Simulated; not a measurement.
# K2As2Sn2, a composed functional: a self-consistent calculation at fixed positions

Program: an electronic-structure code (development build), plane waves with its own PAW datasets. The cell is a slab in vacuum. It was generated, and needn't be a real material.

## Input

Lengths are in Å, energies in eV and positions fractional. Keys for the starting density, mixing and convergence are left out.

```yaml
crystal:
  lattice:
    - [4.137842, 0.0, 0.0]
    - [-1.942624, 3.685654, 0.0]
    - [0.0, 0.0, 27.64957669]
  atoms:
    - { symbol: K, position: [0.148896, 0.56662, 0.69258119] }
    - { symbol: K, position: [0.622722, 0.293533, 0.46601667] }
    - { symbol: As, position: [0.197692, 0.534191, 0.53516746] }
    - { symbol: As, position: [0.6921, 0.324737, 0.30741881] }
    - { symbol: Sn, position: [0.936213, 0.945927, 0.35614173] }
    - { symbol: Sn, position: [0.992842, 0.977733, 0.59437967] }
kpoints:
  mp_grid: { grid: [5, 5, 1], shift: [0.0, 0.0, 0.0] }
magnetization:
  spin_polarized: false
scf:
  occupations: { method: cold, width: 0.0726 }
  lower_state_search: "off"
hamiltonian:
  pseudopotentials: { kind: paw }
  xc:
    exchange: { pbe: { weight: 1.0, kappa: 1.009, mu: 0.2514 } }
    correlation: pbe
efield:
  axis: 3
  dipole_correction: true
basis:
  ecutwfc: 420
```

## Result

- Free energy: -24954.9409 eV per cell, -4159.1568 eV per atom (its zero depends on the PAW datasets)
- Energy extrapolated to zero smearing: -24954.9410 eV per cell
- Valence electrons: 76
- k-points at the start of the run: 13
- Spin: not polarised

Electrons near each atom are the smooth valence density's integral over a sphere (radii in Å: K 1.40, As 1.40, Sn 1.40). The spheres may overlap, only waves up to 11 Å⁻¹ are summed, and the values aren't ionic charges.

| Atom | Electrons |
|---|---|
| K 1 | 7.83 |
| K 2 | 7.89 |
| As 3 | 13.99 |
| As 4 | 13.88 |
| Sn 5 | 12.20 |
| Sn 6 | 12.14 |

Long-wave Fourier components of the smooth valence density, as the integral over the cell of the density times exp(-iG·r), in electrons:

| h k l | d, Å | Re | Im |
|---|---|---|---|
| 0 0 1 | 27.650 | -51.8 | -7.42 |
| 0 0 2 | 13.825 | 5.58 | 1.88 |
| 0 0 3 | 9.216 | 16.5 | 14.1 |
| 0 0 4 | 6.912 | -3.38 | -25.1 |
| 0 0 5 | 5.530 | -15.4 | 20.2 |
| 0 0 6 | 4.608 | 12.8 | -4.80 |
| 0 0 7 | 3.950 | 4.76 | -7.61 |
| 0 1 0 | 3.686 | -4.78 | -6.46 |
| 1 0 0 | 3.660 | 17.1 | 3.34 |
| 0 1 1 | 3.653 | -8.92 | -1.24 |
| 0 1 -1 | 3.653 | 14.4 | 6.90 |
| 1 0 1 | 3.629 | 7.55 | 8.86 |
| 1 0 -1 | 3.629 | -32.5 | -5.40 |
| 0 1 2 | 3.561 | 7.45 | 6.71 |

This state isn't known to be the ground state.
